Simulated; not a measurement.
# Si2Ag2Sr, PBE: a self-consistent calculation at fixed positions

Program: an electronic-structure code (development build), plane waves with its own PAW datasets. The cell matches entry 7209362 of the Crystallography Open Database, at 1.008 times its volume per atom.

## Input

Lengths are in Å, energies in eV and positions fractional. Keys for the starting density, mixing and convergence are left out.

```yaml
crystal:
  lattice:
    - [0.0, 4.391809, 0.0]
    - [4.391809, 0.0, 0.0]
    - [2.195904, 2.195904, -5.254127]
  atoms:
    - { symbol: Si, position: [0.389, 0.389, 0.222] }
    - { symbol: Si, position: [0.611, 0.611, 0.778] }
    - { symbol: Ag, position: [0.75, 0.25, 0.5] }
    - { symbol: Ag, position: [0.25, 0.75, 0.5] }
    - { symbol: Sr, position: [0.0, 0.0, 0.0] }
kpoints:
  mp_grid: { grid: [5, 5, 4], shift: [0.5, 0.5, 0.0] }
magnetization:
  spin_polarized: false
scf:
  occupations: { method: fermi_dirac }
  lower_state_search: "off"
hamiltonian:
  pseudopotentials: { kind: paw }
  xc: pbe
basis:
  ecutwfc: 420
```

## Result

- Free energy: -19998.5146 eV per cell, -3999.7029 eV per atom (its zero depends on the PAW datasets)
- Energy extrapolated to zero smearing: -19998.4895 eV per cell
- Valence electrons: 56
- k-points at the start of the run: 33
- Spin: not polarised

Electrons near each atom are the smooth valence density's integral over a sphere (radii in Å: Si 1.40, Ag 1.40, Sr 1.40). The spheres may overlap, only waves up to 11 Å⁻¹ are summed, and the values aren't ionic charges.

| Atom | Electrons |
|---|---|
| Si 1 | 3.37 |
| Si 2 | 3.37 |
| Ag 3 | 18.17 |
| Ag 4 | 18.17 |
| Sr 5 | 8.07 |

Long-wave Fourier components of the smooth valence density, as its integral over the cell times exp(-iG·r), in electrons:

| h k l | d, Å | Re | Im |
|---|---|---|---|
| 0 0 1 | 5.254 | -24.5 | 0.00 |
| 0 1 0 | 4.052 | 3.11 | 0.00 |
| 1 0 0 | 4.052 | 3.11 | 0.00 |
| 0 1 1 | 4.052 | 3.11 | 0.00 |
| 1 0 1 | 4.052 | 3.11 | 0.00 |
| 1 1 1 | 3.106 | -18.7 | 0.00 |
| 1 -1 0 | 3.106 | -18.7 | 0.00 |
| 0 1 2 | 2.738 | 4.83 | 0.00 |
| 0 1 -1 | 2.738 | 4.83 | 0.00 |
| 1 0 2 | 2.738 | 4.83 | 0.00 |
| 1 0 -1 | 2.738 | 4.83 | 0.00 |
| 1 1 0 | 2.673 | 27.2 | 0.00 |
| 1 1 2 | 2.673 | 27.2 | 0.00 |
| 1 -1 1 | 2.673 | 27.2 | 0.00 |

This state isn't known to be the ground state.
